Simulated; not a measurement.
# Pt3Pb, PBE: a self-consistent calculation at fixed positions

Program: an electronic-structure code (development build), plane waves with its own PAW datasets. The cell is strained, with displaced atoms. It was generated, and needn't be a real material.

## Input

Lengths are in Å, energies in eV and positions fractional. Keys for the starting density, mixing and convergence are left out.

```yaml
crystal:
  lattice:
    - [3.88838, -0.035969, -0.01146]
    - [-0.035969, 4.058686, 0.089575]
    - [-0.01146, 0.089575, 3.932982]
  atoms:
    - { symbol: Pt, position: [0.024694, 0.4798, 0.526235] }
    - { symbol: Pt, position: [0.505567, 0.022157, 0.503863] }
    - { symbol: Pt, position: [0.523619, 0.546641, 0.990493] }
    - { symbol: Pb, position: [0.979896, 0.975048, 0.007881] }
kpoints:
  mp_grid: { grid: [5, 5, 5], shift: [0.0, 0.5, 0.5] }
magnetization:
  spin_polarized: false
scf:
  occupations: { method: fermi_dirac }
  lower_state_search: "off"
hamiltonian:
  pseudopotentials: { kind: paw }
  xc: pbe
basis:
  ecutwfc: 420
```

## Result

- Free energy: -49474.3926 eV per cell, -12368.5982 eV per atom (its zero depends on the PAW datasets)
- Energy extrapolated to zero smearing: -49474.3757 eV per cell
- Valence electrons: 68
- k-points at the start of the run: 63
- Spin: not polarised

Electrons near each atom are the smooth valence density's integral over a sphere (radii in Å: Pt 1.40, Pb 1.40). The spheres may overlap, only waves up to 11 Å⁻¹ are summed, and the values aren't ionic charges.

| Atom | Electrons |
|---|---|
| Pt 1 | 17.23 |
| Pt 2 | 17.25 |
| Pt 3 | 17.30 |
| Pb 4 | 12.47 |

Long-wave Fourier components of the smooth valence density, as its integral over the cell times exp(-iG·r), in electrons:

| h k l | d, Å | Re | Im |
|---|---|---|---|
| 0 1 0 | 4.055 | -3.47 | 1.83 |
| 0 0 1 | 3.930 | -3.73 | 2.83 |
| 1 0 0 | 3.888 | -3.95 | 1.57 |
| 0 1 1 | 2.887 | -2.94 | 4.52 |
| 1 -1 0 | 2.832 | -2.92 | 3.08 |
| 1 1 0 | 2.782 | -4.32 | -0.40 |
| 1 0 -1 | 2.771 | -3.10 | 3.07 |
| 0 1 -1 | 2.761 | -3.09 | 8.93 |
| 1 0 1 | 2.757 | -2.68 | 3.98 |
| 1 -1 -1 | 2.337 | 29.8 | 0.89 |
| 1 1 1 | 2.300 | 28.2 | -4.86 |
| 1 -1 1 | 2.260 | 27.5 | -1.58 |
| 1 1 -1 | 2.242 | 26.8 | -2.13 |
| 0 2 0 | 2.027 | 22.2 | -2.44 |

This state isn't known to be the ground state.
